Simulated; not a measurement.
# TlBr, PBE: a self-consistent calculation at fixed positions

Program: an electronic-structure code (development build), plane waves with its own PAW datasets. The cell is a known structure type with other elements put in, at an estimated volume. It was generated, and needn't be a real material.

## Input

Lengths are in Å, energies in eV and positions fractional. Keys for the starting density, mixing and convergence are left out.

```yaml
crystal:
  lattice:
    - [3.915054, 0.0, 0.0]
    - [0.0, 3.915054, 0.0]
    - [0.0, 0.0, 3.915054]
  atoms:
    - { symbol: Tl, position: [0.0, 0.0, 0.0], spin: 0.5 }
    - { symbol: Br, position: [0.5, 0.5, 0.5], spin: 0.5 }
kpoints:
  mp_grid: { grid: [5, 5, 5], shift: [0.0, 0.0, 0.0] }
magnetization:
  spin_polarized: true
scf:
  occupations: { method: fermi_dirac, width: 0.098 }
hamiltonian:
  pseudopotentials: { kind: paw }
  xc: pbe
basis:
  ecutwfc: 420
total_charge: -1.0
```

## Result

- Free energy: -14220.4553 eV per cell, -7110.2277 eV per atom (its zero depends on the PAW datasets)
- Energy extrapolated to zero smearing: -14220.4291 eV per cell
- Valence electrons: 21
- k-points at the start of the run: 10
- Spin: collinear, with every site's spin moment under 0.01 μB

Electrons near each atom are the smooth valence density's integral over a sphere (radii in Å: Tl 1.40, Br 1.40). The spheres may overlap, only waves up to 11 Å⁻¹ are summed, and the values aren't ionic charges.

| Atom | Electrons |
|---|---|
| Tl 1 | 11.36 |
| Br 2 | 6.19 |

Long-wave Fourier components of the smooth valence density, as its integral over the cell times exp(-iG·r), in electrons:

| h k l | d, Å | Re | Im |
|---|---|---|---|
| 0 0 1 | 3.915 | 4.53 | 0.00 |
| 0 1 0 | 3.915 | 4.53 | 0.00 |
| 1 0 0 | 3.915 | 4.53 | 0.00 |
| 0 1 1 | 2.768 | 8.74 | 0.00 |
| 0 1 -1 | 2.768 | 8.74 | 0.00 |
| 1 0 1 | 2.768 | 8.74 | 0.00 |
| 1 0 -1 | 2.768 | 8.74 | 0.00 |
| 1 1 0 | 2.768 | 8.74 | 0.00 |
| 1 -1 0 | 2.768 | 8.74 | 0.00 |
| 1 1 1 | 2.260 | 3.38 | 0.00 |
| 1 1 -1 | 2.260 | 3.38 | 0.00 |
| 1 -1 1 | 2.260 | 3.38 | 0.00 |
| 1 -1 -1 | 2.260 | 3.38 | 0.00 |
| 0 0 2 | 1.958 | 4.33 | 0.00 |

This state isn't known to be the ground state.
